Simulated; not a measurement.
# O2, PBE: a self-consistent calculation at fixed positions

Program: an electronic-structure code (development build), plane waves with its own PAW datasets. The system is an isolated atom, molecule or cluster in a periodic box.

## Input

Lengths are in Å, energies in eV and positions fractional. Keys for the starting density, mixing and convergence are left out.

```yaml
crystal:
  lattice:
    - [6.581798, 0.0, 0.0]
    - [0.0, 9.628463, 0.0]
    - [0.0, 0.0, 8.029384]
  atoms:
    - { symbol: O, position: [0.968062, 0.215134, 0.831861] }
    - { symbol: O, position: [0.108579, 0.29676, 0.961992] }
kpoints:
  mp_grid: { grid: [1, 1, 1], shift: [0.0, 0.0, 0.0] }
magnetization:
  spin_polarized: false
scf:
  occupations: { method: fermi_dirac }
  lower_state_search: "off"
hamiltonian:
  pseudopotentials: { kind: paw }
  xc: pbe
basis:
  ecutwfc: 420
```

## Result

- Free energy: -1126.7265 eV per cell, -563.3632 eV per atom (its zero depends on the PAW datasets)
- Energy extrapolated to zero smearing: -1126.5878 eV per cell
- Valence electrons: 12
- k-points at the start of the run: 1
- Spin: not polarised

Electrons near each atom are the smooth valence density's integral over a sphere (radii in Å: O 0.95). The spheres may overlap, only waves up to 11 Å⁻¹ are summed, and the values aren't ionic charges.

| Atom | Electrons |
|---|---|
| O 1 | 5.17 |
| O 2 | 5.17 |

Long-wave Fourier components of the smooth valence density, as its integral over the cell times exp(-iG·r), in electrons:

| h k l | d, Å | Re | Im |
|---|---|---|---|
| 0 1 0 | 9.629 | -0.42 | -11.2 |
| 0 0 1 | 8.029 | 8.32 | 6.30 |
| 1 0 0 | 6.582 | 9.72 | -2.39 |
| 0 1 1 | 6.167 | 4.95 | -7.08 |
| 0 1 -1 | 6.167 | -6.84 | -8.37 |
| 1 1 0 | 5.434 | -2.25 | -7.89 |
| 1 -1 0 | 5.434 | 2.12 | 10.3 |
| 1 0 1 | 5.090 | 6.40 | 2.76 |
| 1 0 -1 | 5.090 | 6.60 | -8.13 |
| 0 2 0 | 4.814 | -8.99 | 0.67 |
| 1 1 1 | 4.500 | 1.65 | -4.26 |
| 1 1 -1 | 4.500 | -7.75 | -5.83 |
| 1 -1 1 | 4.500 | -3.61 | 7.59 |
| 1 -1 -1 | 4.500 | 7.41 | 6.50 |

This state isn't known to be the ground state.
